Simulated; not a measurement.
# Fe4Si4, r2SCAN: a self-consistent calculation at fixed positions

Program: an electronic-structure code (development build), plane waves with its own PAW datasets. The cell is a known structure type with other elements put in, at an estimated volume. It was generated, and needn't be a real material.

## Input

Lengths are in Å, energies in eV and positions fractional. Keys for the starting density, mixing and convergence are left out.

```yaml
crystal:
  lattice:
    - [4.646856, 0.0, 0.0]
    - [0.0, 4.646856, 0.0]
    - [0.0, 0.0, 4.646856]
  atoms:
    - { symbol: Fe, position: [0.14, 0.14, 0.14] }
    - { symbol: Fe, position: [0.36, 0.86, 0.64] }
    - { symbol: Fe, position: [0.64, 0.36, 0.86] }
    - { symbol: Fe, position: [0.86, 0.64, 0.36] }
    - { symbol: Si, position: [0.84, 0.84, 0.84] }
    - { symbol: Si, position: [0.66, 0.16, 0.34] }
    - { symbol: Si, position: [0.34, 0.66, 0.16] }
    - { symbol: Si, position: [0.16, 0.34, 0.66] }
kpoints:
  mp_grid: { grid: [4, 4, 4], shift: [0.0, 0.0, 0.0] }
magnetization:
  spin_polarized: false
scf:
  occupations: { method: fermi_dirac }
  lower_state_search: "off"
hamiltonian:
  pseudopotentials: { kind: paw }
  xc: r2scan
basis:
  ecutwfc: 500
```

## Result

- Free energy: -20500.4527 eV per cell, -2562.5566 eV per atom (its zero depends on the PAW datasets)
- Energy extrapolated to zero smearing: -20500.3765 eV per cell
- Valence electrons: 80
- k-points at the start of the run: 11
- Spin: not polarised

Electrons near each atom are the smooth valence density's integral over a sphere (radii in Å: Fe 1.40, Si 1.40). The spheres may overlap, only waves up to 11 Å⁻¹ are summed, and the values aren't ionic charges.

| Atom | Electrons |
|---|---|
| Fe 1 | 16.05 |
| Fe 2 | 16.05 |
| Fe 3 | 16.05 |
| Fe 4 | 16.05 |
| Si 5 | 3.61 |
| Si 6 | 3.61 |
| Si 7 | 3.61 |
| Si 8 | 3.61 |

Long-wave Fourier components of the smooth valence density, as its integral over the cell times exp(-iG·r), in electrons:

| h k l | d, Å | Re | Im |
|---|---|---|---|
| 0 1 1 | 3.286 | 0.00 | -21.4 |
| 0 1 -1 | 3.286 | 0.00 | -21.4 |
| 1 0 1 | 3.286 | 0.00 | -21.4 |
| 1 0 -1 | 3.286 | 0.00 | 21.4 |
| 1 1 0 | 3.286 | 0.00 | -21.4 |
| 1 -1 0 | 3.286 | 0.00 | -21.4 |
| 1 1 1 | 2.683 | 11.5 | 17.8 |
| 1 1 -1 | 2.683 | 11.5 | -17.8 |
| 1 -1 1 | 2.683 | 11.5 | -17.8 |
| 1 -1 -1 | 2.683 | 11.5 | 17.8 |
| 0 0 2 | 2.323 | -7.69 | 0.00 |
| 0 2 0 | 2.323 | -7.69 | 0.00 |
| 2 0 0 | 2.323 | -7.69 | 0.00 |
| 0 1 2 | 2.078 | 0.00 | -21.6 |

This state isn't known to be the ground state.
